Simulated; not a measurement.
# Pt4Sb4, r2SCAN: a self-consistent calculation at fixed positions

Program: an electronic-structure code (development build), plane waves with its own PAW datasets. The cell is strained, with displaced atoms. It was generated, and needn't be a real material.

## Input

Lengths are in Å, energies in eV and positions fractional. Keys for the starting density, mixing and convergence are left out.

```yaml
crystal:
  lattice:
    - [6.435684, 3.676492, 0.07904]
    - [-2.038171, 3.491062, 0.019251]
    - [0.039608, 0.052321, 5.710202]
  atoms:
    - { symbol: Pt, position: [5.7e-05, 0.003259, 0.021517] }
    - { symbol: Pt, position: [0.518877, 0.500723, 0.947262] }
    - { symbol: Pt, position: [0.013627, 0.090264, 0.48638] }
    - { symbol: Pt, position: [0.52024, 0.491069, 0.494172] }
    - { symbol: Sb, position: [0.155946, 0.457995, 0.2466] }
    - { symbol: Sb, position: [0.687297, 0.018727, 0.249057] }
    - { symbol: Sb, position: [0.340617, 0.017612, 0.770221] }
    - { symbol: Sb, position: [0.838148, 0.486682, 0.688937] }
kpoints:
  mp_grid: { grid: [3, 5, 3], shift: [0.5, 0.0, 0.0] }
magnetization:
  spin_polarized: false
scf:
  occupations: { method: fermi_dirac }
  lower_state_search: "off"
hamiltonian:
  pseudopotentials: { kind: paw }
  xc: r2scan
basis:
  ecutwfc: 500
```

## Result

- Free energy: -76144.3187 eV per cell, -9518.0398 eV per atom (its zero depends on the PAW datasets)
- Energy extrapolated to zero smearing: -76144.2702 eV per cell
- Valence electrons: 132
- k-points at the start of the run: 23
- Spin: not polarised

Electrons near each atom are the smooth valence density's integral over a sphere (radii in Å: Pt 1.40, Sb 1.40). The spheres may overlap, only waves up to 11 Å⁻¹ are summed, and the values aren't ionic charges.

| Atom | Electrons |
|---|---|
| Pt 1 | 17.13 |
| Pt 2 | 17.12 |
| Pt 3 | 17.51 |
| Pt 4 | 17.13 |
| Sb 5 | 13.42 |
| Sb 6 | 13.13 |
| Sb 7 | 13.13 |
| Sb 8 | 13.29 |

Long-wave Fourier components of the smooth valence density, as its integral over the cell times exp(-iG·r), in electrons:

| h k l | d, Å | Re | Im |
|---|---|---|---|
| 1 0 0 | 7.410 | 2.32 | 3.98 |
| 0 0 1 | 5.709 | -3.66 | 0.05 |
| 1 0 1 | 4.570 | -1.20 | -13.8 |
| 1 0 -1 | 4.477 | -3.17 | 5.73 |
| 0 1 0 | 4.042 | -1.86 | -14.5 |
| 2 0 0 | 3.705 | 30.3 | -6.72 |
| 1 -1 0 | 3.563 | 29.7 | 3.58 |
| 1 1 0 | 3.534 | 25.9 | -10.8 |
| 0 1 1 | 3.314 | 4.58 | 1.39 |
| 0 1 -1 | 3.284 | 9.41 | 12.5 |
| 2 0 1 | 3.139 | -29.7 | 3.08 |
| 2 0 -1 | 3.078 | 30.2 | -2.92 |
| 1 1 1 | 3.030 | 30.7 | 9.00 |
| 1 -1 1 | 3.025 | 33.7 | -2.93 |

This state isn't known to be the ground state.
